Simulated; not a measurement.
# Co3Si3Cd6S12, PBE +U: a self-consistent calculation at fixed positions

Program: an electronic-structure code (development build), plane waves with its own PAW datasets. The cell is a slab in vacuum. It was generated, and needn't be a real material.

## Input

Lengths are in Å, energies in eV and positions fractional. Keys for the starting density, mixing and convergence are left out.

```yaml
crystal:
  lattice:
    - [6.851439, 0.0, 0.0]
    - [2.15405, 4.94477, 0.0]
    - [0.0, 0.0, 31.70698083]
  atoms:
    - { symbol: Co, position: [0.215694, 0.896597, 0.34495058], spin: 3.0 }
    - { symbol: Co, position: [0.619721, 0.732909, 0.50852907], spin: 3.0 }
    - { symbol: Co, position: [0.035952, 0.553864, 0.67038194], spin: 3.0 }
    - { symbol: Si, position: [0.005845, 0.491021, 0.26807977] }
    - { symbol: Si, position: [0.440666, 0.303432, 0.43158364] }
    - { symbol: Si, position: [0.855427, 0.130391, 0.59021651] }
    - { symbol: Cd, position: [0.844682, 0.558697, 0.38838964] }
    - { symbol: Cd, position: [0.20931, 0.457497, 0.54446126] }
    - { symbol: Cd, position: [0.638763, 0.253904, 0.71077238] }
    - { symbol: Cd, position: [0.62255, 0.20194, 0.30533036] }
    - { symbol: Cd, position: [0.014741, 0.021071, 0.4672597] }
    - { symbol: Cd, position: [0.417434, 0.853021, 0.62810005] }
    - { symbol: S, position: [0.112905, 0.273534, 0.41194766] }
    - { symbol: S, position: [0.514832, 0.086539, 0.56611861] }
    - { symbol: S, position: [0.941125, 0.908804, 0.73192023] }
    - { symbol: S, position: [0.549069, 0.499919, 0.373281] }
    - { symbol: S, position: [0.932696, 0.310521, 0.52816321] }
    - { symbol: S, position: [0.32907, 0.148342, 0.69495341] }
    - { symbol: S, position: [0.932636, 0.793, 0.32665787] }
    - { symbol: S, position: [0.312274, 0.671877, 0.48760325] }
    - { symbol: S, position: [0.737542, 0.421752, 0.64833488] }
    - { symbol: S, position: [0.290342, 0.132056, 0.28306679] }
    - { symbol: S, position: [0.706558, 0.951092, 0.43976215] }
    - { symbol: S, position: [0.115935, 0.791424, 0.60964704] }
kpoints:
  mp_grid: { grid: [3, 4, 1], shift: [0.0, 0.5, 0.0] }
magnetization:
  spin_polarized: true
scf:
  occupations: { method: cold, width: 0.1404 }
hamiltonian:
  pseudopotentials: { kind: paw }
  xc: pbe
  hubbard:
    sites: [{ species: Co, l: d, u_eff: 5.87 }]
    projectors: all-electron-ortho-atomic
efield:
  axis: 3
  dipole_correction: true
basis:
  ecutwfc: 420
```

## Result

- Free energy: -77631.7182 eV per cell, -3234.6549 eV per atom (its zero depends on the PAW datasets)
- Energy extrapolated to zero smearing: -77631.7138 eV per cell
- Valence electrons: 255
- k-points at the start of the run: 6
- Spin: collinear

Electrons near each atom are the smooth valence density's integral over a sphere (radii in Å: Co 1.39, Si 1.40, Cd 1.40, S 1.32). The spheres may overlap, only waves up to 11 Å⁻¹ are summed, and the values aren't ionic charges. The spin moments are the program's own, from other spheres that don't overlap.

| Atom | Electrons | Spin moment, μB |
|---|---|---|
| Co 1 | 16.18 | 1.85 |
| Co 2 | 16.21 | 1.84 |
| Co 3 | 15.89 | 2.64 |
| Si 4 | 3.05 | -0.01 |
| Si 5 | 3.40 | 0.04 |
| Si 6 | 3.42 | -0.04 |
| Cd 7 | 19.42 | 0.00 |
| Cd 8 | 18.98 | 0.00 |
| Cd 9 | 18.93 | 0.01 |
| Cd 10 | 18.68 | 0.00 |
| Cd 11 | 19.05 | 0.00 |
| Cd 12 | 18.86 | 0.00 |
| S 13 | 5.79 | 0.02 |
| S 14 | 5.38 | -0.03 |
| S 15 | 5.24 | 0.09 |
| S 16 | 5.48 | 0.01 |
| S 17 | 5.48 | -0.02 |
| S 18 | 5.27 | 0.03 |
| S 19 | 5.45 | 0.00 |
| S 20 | 5.54 | 0.03 |
| S 21 | 5.41 | -0.01 |
| S 22 | 5.36 | 0.00 |
| S 23 | 5.56 | 0.01 |
| S 24 | 5.62 | -0.01 |

Long-wave Fourier components of the smooth valence density, as its integral over the cell times exp(-iG·r), in electrons:

| h k l | d, Å | Re | Im |
|---|---|---|---|
| 0 0 1 | 31.707 | -168 | 4.22 |
| 0 0 2 | 15.854 | 8.96 | 0.96 |
| 0 0 3 | 10.569 | 55.6 | -7.59 |
| 0 0 4 | 7.927 | -5.25 | 2.94 |
| 0 0 5 | 6.341 | -49.2 | 8.71 |
| 1 0 0 | 6.281 | 5.83 | 3.29 |
| 1 0 1 | 6.162 | -4.63 | -2.91 |
| 1 0 -1 | 6.162 | -14.1 | 12.0 |
| 1 0 2 | 5.840 | -4.67 | 2.13 |
| 1 0 -2 | 5.840 | 32.8 | -29.7 |
| 1 0 3 | 5.400 | 19.6 | -16.8 |
| 1 0 -3 | 5.400 | -38.4 | 27.7 |
| 0 0 6 | 5.285 | 39.2 | -12.2 |
| 1 1 0 | 4.967 | 1.57 | 0.94 |

This state isn't known to be the ground state.
